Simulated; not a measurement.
# S2RuLi, a composed functional: a self-consistent calculation at fixed positions

Program: an electronic-structure code (development build), plane waves with its own PAW datasets. The cell is a known structure type with other elements put in, at an estimated volume. It was generated, and needn't be a real material.

## Input

Lengths are in Å, energies in eV and positions fractional. Keys for the starting density, mixing and convergence are left out.

```yaml
crystal:
  lattice:
    - [1.68001194, 2.90985979, 0.0]
    - [-1.68001194, 2.90985979, 0.0]
    - [0.0, -1.93990587, 5.59128674]
  atoms:
    - { symbol: S, position: [0.2268, 0.2268, 0.6804] }
    - { symbol: S, position: [0.7732, 0.7732, 0.3196] }
    - { symbol: Ru, position: [0.0, 0.0, 0.0], spin: 2.0 }
    - { symbol: Li, position: [0.5, 0.5, 0.5] }
kpoints:
  mp_grid: { grid: [6, 6, 3], shift: [0, 0, 0] }
magnetization:
  spin_polarized: true
scf:
  occupations: { method: methfessel_paxton, width: 0.0539 }
hamiltonian:
  pseudopotentials: { kind: paw }
  xc: { preset: r2scan0, exx: 0.245 }
basis:
  ecutwfc: 500
```

## Result

- Free energy: -7905.4625 eV per cell, -1976.3656 eV per atom (its zero depends on the PAW datasets)
- Energy extrapolated to zero smearing: -7905.4625 eV per cell
- Valence electrons: 31
- k-points at the start of the run: 34
- Spin: collinear
- Total spin moment of the cell: about 1.0 μB

Electrons near each atom are the smooth valence density's integral over a sphere (radii in Å: S 1.32, Ru 1.40, Li 1.40). The spheres may overlap, only waves up to 11 Å⁻¹ are summed, and the values aren't ionic charges. The spin moments are the program's own, from other spheres that don't overlap.

| Atom | Electrons | Spin moment, μB |
|---|---|---|
| S 1 | 5.46 | -0.01 |
| S 2 | 5.46 | -0.01 |
| Ru 3 | 14.68 | 0.95 |
| Li 4 | 4.25 | 0.00 |

Long-wave Fourier components of the smooth valence density, as its integral over the cell times exp(-iG·r), in electrons:

| h k l | d, Å | Re | Im |
|---|---|---|---|
| 0 0 1 | 5.591 | 7.06 | 0.00 |
| 0 1 0 | 2.867 | 7.97 | 0.00 |
| 1 1 -1 | 2.867 | 7.98 | 0.00 |
| 1 0 0 | 2.867 | 7.97 | 0.00 |
| 0 0 2 | 2.796 | 7.81 | 0.00 |
| 0 1 -1 | 2.749 | 6.34 | 0.00 |
| 1 1 0 | 2.749 | 6.34 | 0.00 |
| 1 0 -1 | 2.749 | 6.34 | 0.00 |
| 0 1 1 | 2.391 | 11.7 | 0.00 |
| 1 0 1 | 2.391 | 11.7 | 0.00 |
| 1 1 -2 | 2.391 | 11.7 | 0.00 |
| 0 1 -2 | 2.198 | 6.80 | 0.00 |
| 1 1 1 | 2.198 | 6.80 | 0.00 |
| 1 0 -2 | 2.198 | 6.80 | 0.00 |

This state isn't known to be the ground state.
